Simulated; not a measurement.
# Cd2Cu2F8, a composed functional: a self-consistent calculation at fixed positions

Program: an electronic-structure code (development build), plane waves with its own PAW datasets. The cell is strained, with displaced atoms. It was generated, and needn't be a real material.

## Input

Lengths are in Å, energies in eV and positions fractional. Keys for the starting density, mixing and convergence are left out.

```yaml
crystal:
  lattice:
    - [-0.094902, 5.25723, -0.000286]
    - [5.272941, -0.094902, 0.14318]
    - [2.450354, 2.581441, -5.026327]
  atoms:
    - { symbol: Cd, position: [0.247212, 0.247507, 0.494007] }
    - { symbol: Cd, position: [0.749424, 0.758421, 0.493593] }
    - { symbol: Cu, position: [0.498194, 0.002416, 0.004312] }
    - { symbol: Cu, position: [0.000752, 0.499985, 0.004759] }
    - { symbol: F, position: [0.796377, 0.305801, 0.747911] }
    - { symbol: F, position: [0.31709, 0.428158, 0.755475] }
    - { symbol: F, position: [0.444655, 0.936578, 0.746199] }
    - { symbol: F, position: [0.944538, 0.80901, 0.751987] }
    - { symbol: F, position: [0.6987, 0.562949, 0.249288] }
    - { symbol: F, position: [0.18626, 0.696029, 0.250304] }
    - { symbol: F, position: [0.059015, 0.19344, 0.252393] }
    - { symbol: F, position: [0.554046, 0.058923, 0.262085] }
kpoints:
  mp_grid: { grid: [4, 4, 4], shift: [0.0, 0.5, 0.5] }
magnetization:
  spin_polarized: false
scf:
  occupations: { method: fermi_dirac, width: 0.0376 }
  lower_state_search: "off"
hamiltonian:
  pseudopotentials: { kind: paw }
  xc: { exchange: slater, correlation: pbe }
basis:
  ecutwfc: 420
```

## Result

- Free energy: -35448.7590 eV per cell, -2954.0633 eV per atom (its zero depends on the PAW datasets)
- Energy extrapolated to zero smearing: -35448.7286 eV per cell
- Valence electrons: 134
- k-points at the start of the run: 32
- Spin: not polarised

Electrons near each atom are the smooth valence density's integral over a sphere (radii in Å: Cd 1.40, Cu 1.40, F 0.96). The spheres may overlap, only waves up to 11 Å⁻¹ are summed, and the values aren't ionic charges.

| Atom | Electrons |
|---|---|
| Cd 1 | 18.65 |
| Cd 2 | 18.68 |
| Cu 3 | 19.35 |
| Cu 4 | 19.17 |
| F 5 | 6.65 |
| F 6 | 6.65 |
| F 7 | 6.65 |
| F 8 | 6.64 |
| F 9 | 6.67 |
| F 10 | 6.65 |
| F 11 | 6.66 |
| F 12 | 6.67 |

Long-wave Fourier components of the smooth valence density, as its integral over the cell times exp(-iG·r), in electrons:

| h k l | d, Å | Re | Im |
|---|---|---|---|
| 0 0 1 | 5.092 | -0.60 | -2.23 |
| 0 1 0 | 4.784 | 1.54 | -0.43 |
| 1 0 0 | 4.672 | -0.12 | 0.02 |
| 1 0 1 | 4.667 | -0.06 | -1.80 |
| 0 1 1 | 4.576 | -1.33 | 0.16 |
| 1 -1 0 | 3.788 | -8.48 | -0.75 |
| 1 1 1 | 3.654 | -9.04 | 3.10 |
| 1 -1 1 | 3.096 | -55.5 | -0.79 |
| 1 1 0 | 3.025 | -56.1 | 0.61 |
| 1 -1 -1 | 2.985 | -54.7 | -1.41 |
| 0 1 -1 | 2.926 | -2.06 | -0.09 |
| 1 1 2 | 2.916 | -55.6 | -0.84 |
| 1 0 -1 | 2.853 | 0.45 | 0.57 |
| 1 0 2 | 2.850 | 0.53 | -0.93 |

This state isn't known to be the ground state.
